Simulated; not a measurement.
# WBr6Rb2, a composed functional: a self-consistent calculation at fixed positions

Program: an electronic-structure code (development build), plane waves with its own PAW datasets. The cell is a known structure type with other elements put in, at an estimated volume. It was generated, and needn't be a real material.

## Input

Lengths are in Å, energies in eV and positions fractional. Keys for the starting density, mixing and convergence are left out.

```yaml
crystal:
  lattice:
    - [0.0, 5.381562, 5.381562]
    - [5.381562, 0.0, 5.381562]
    - [5.381562, 5.381562, 0.0]
  atoms:
    - { symbol: W, position: [0.0, 0.0, 0.0] }
    - { symbol: Br, position: [0.76322, 0.23678, 0.23678] }
    - { symbol: Br, position: [0.23678, 0.76322, 0.23678] }
    - { symbol: Br, position: [0.23678, 0.76322, 0.76322] }
    - { symbol: Br, position: [0.76322, 0.23678, 0.76322] }
    - { symbol: Br, position: [0.23678, 0.23678, 0.76322] }
    - { symbol: Br, position: [0.76322, 0.76322, 0.23678] }
    - { symbol: Rb, position: [0.25, 0.25, 0.25] }
    - { symbol: Rb, position: [0.75, 0.75, 0.75] }
kpoints:
  mp_grid: { grid: [3, 3, 3], shift: [0.0, 0.0, 0.0] }
magnetization:
  spin_polarized: false
scf:
  occupations: { method: fermi_dirac, width: 0.0375 }
  lower_state_search: "off"
hamiltonian:
  pseudopotentials: { kind: paw }
  xc: { exchange: { slater: 0.39, rpbe: 0.61 }, correlation: lda }
basis:
  ecutwfc: 420
```

## Result

- Free energy: -33532.6354 eV per cell, -3725.8484 eV per atom (its zero depends on the PAW datasets)
- Energy extrapolated to zero smearing: -33532.6029 eV per cell
- Valence electrons: 74
- k-points at the start of the run: 4
- Spin: not polarised

Electrons near each atom are the smooth valence density's integral over a sphere (radii in Å: W 1.40, Br 1.40, Rb 1.40). The spheres may overlap, only waves up to 11 Å⁻¹ are summed, and the values aren't ionic charges.

| Atom | Electrons |
|---|---|
| W 1 | 12.24 |
| Br 2 | 6.13 |
| Br 3 | 6.13 |
| Br 4 | 6.13 |
| Br 5 | 6.13 |
| Br 6 | 6.13 |
| Br 7 | 6.13 |
| Rb 8 | 7.43 |
| Rb 9 | 7.43 |

Long-wave Fourier components of the smooth valence density, as its integral over the cell times exp(-iG·r), in electrons:

| h k l | d, Å | Re | Im |
|---|---|---|---|
| 0 0 1 | 6.214 | 14.5 | 0.00 |
| 0 1 0 | 6.214 | 14.5 | 0.00 |
| 1 0 0 | 6.214 | 14.5 | 0.00 |
| 1 1 1 | 6.214 | 14.5 | 0.00 |
| 0 1 1 | 5.382 | 8.54 | 0.00 |
| 1 0 1 | 5.382 | 8.54 | 0.00 |
| 1 1 0 | 5.382 | 8.54 | 0.00 |
| 0 1 -1 | 3.805 | 11.7 | 0.00 |
| 1 0 -1 | 3.805 | 11.7 | 0.00 |
| 1 1 2 | 3.805 | 11.7 | 0.00 |
| 1 2 1 | 3.805 | 11.7 | 0.00 |
| 1 -1 0 | 3.805 | 11.7 | 0.00 |
| 2 1 1 | 3.805 | 11.7 | 0.00 |
| 0 1 2 | 3.245 | 7.32 | 0.00 |

This state isn't known to be the ground state.
